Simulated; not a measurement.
# Nb2MnBa3O9, r2SCAN +U: a self-consistent calculation at fixed positions

Program: an electronic-structure code (development build), plane waves with its own PAW datasets. The cell matches entry 1528696 of the Crystallography Open Database, at 1.003 times its volume per atom.

## Input

Lengths are in Å, energies in eV and positions fractional. Keys for the starting density, mixing and convergence are left out.

```yaml
crystal:
  lattice:
    - [2.909255, 5.038965, 0.0]
    - [-2.909245, 5.038965, 0.0]
    - [0.0, 0.0, 7.151067]
  atoms:
    - { symbol: Nb, position: [0.3333, 0.3334, 0.174] }
    - { symbol: Nb, position: [0.6667, 0.6666, 0.826] }
    - { symbol: Mn, position: [0.0, 0.0, 0.5] }
    - { symbol: Ba, position: [0.0, 0.0, 0.0] }
    - { symbol: Ba, position: [0.3333, 0.3334, 0.6659] }
    - { symbol: Ba, position: [0.6667, 0.6666, 0.3341] }
    - { symbol: O, position: [0.5, 0.5, 0.0] }
    - { symbol: O, position: [0.0, 0.5, 0.0] }
    - { symbol: O, position: [0.5, 0.0, 0.0] }
    - { symbol: O, position: [0.1732, 0.1732, 0.3216] }
    - { symbol: O, position: [0.6536, 0.1732, 0.3216] }
    - { symbol: O, position: [0.1732, 0.6536, 0.3216] }
    - { symbol: O, position: [0.3464, 0.8268, 0.6784] }
    - { symbol: O, position: [0.8268, 0.8268, 0.6784] }
    - { symbol: O, position: [0.8268, 0.3464, 0.6784] }
kpoints:
  mp_grid: { grid: [4, 4, 3], shift: [0.0, 0.0, 0.0] }
magnetization:
  spin_polarized: false
scf:
  occupations: { method: tetrahedron }
  lower_state_search: "off"
hamiltonian:
  pseudopotentials: { kind: paw }
  xc: r2scan
  hubbard:
    projectors: all-electron-ortho-atomic
    sites:
      - { species: Mn, l: d, u_eff: 1.82 }
      - { species: Nb, l: d, u_eff: 3.6 }
total_charge: -2
basis:
  ecutwfc: 500
```

## Result

- Free energy: -36026.4744 eV per cell, -2401.7650 eV per atom (its zero depends on the PAW datasets)
- Valence electrons: 127
- k-points at the start of the run: 17
- Spin: not polarised

Electrons near each atom are the smooth valence density's integral over a sphere (radii in Å: Nb 1.40, Mn 1.40, Ba 1.40, O 0.95). The spheres may overlap, only waves up to 11 Å⁻¹ are summed, and the values aren't ionic charges.

| Atom | Electrons |
|---|---|
| Nb 1 | 12.19 |
| Nb 2 | 12.19 |
| Mn 3 | 14.59 |
| Ba 4 | 7.44 |
| Ba 5 | 7.44 |
| Ba 6 | 7.44 |
| O 7 | 5.80 |
| O 8 | 5.80 |
| O 9 | 5.80 |
| O 10 | 5.79 |
| O 11 | 5.79 |
| O 12 | 5.79 |
| O 13 | 5.79 |
| O 14 | 5.79 |
| O 15 | 5.79 |

Eigenvalues of the Hubbard occupation matrices (for one spin):

- Nb 1 4d: 0.30 0.30 0.32 0.32 0.45
- Nb 2 4d: 0.30 0.30 0.32 0.32 0.45
- Mn 3 3d: 0.10 0.10 0.91 0.91 0.93

Long-wave Fourier components of the smooth valence density, as its integral over the cell times exp(-iG·r), in electrons:

| h k l | d, Å | Re | Im |
|---|---|---|---|
| 0 0 1 | 7.151 | -1.43 | 0.00 |
| 1 0 0 | 5.039 | 1.59 | 0.00 |
| 1 1 0 | 5.039 | 1.59 | 0.00 |
| 0 1 0 | 5.039 | 1.58 | 0.00 |
| 1 0 1 | 4.119 | -29.5 | 0.00 |
| 1 0 -1 | 4.119 | -0.59 | 0.00 |
| 1 1 1 | 4.119 | -0.59 | 0.00 |
| 1 1 -1 | 4.119 | -29.5 | 0.00 |
| 0 1 1 | 4.119 | -29.5 | 0.00 |
| 0 1 -1 | 4.119 | -0.59 | 0.00 |
| 0 0 2 | 3.575 | -1.21 | 0.00 |
| 1 0 2 | 2.916 | 5.09 | 0.00 |
| 1 0 -2 | 2.916 | 19.7 | 0.00 |
| 1 1 2 | 2.916 | 19.7 | 0.00 |

This state isn't known to be the ground state.
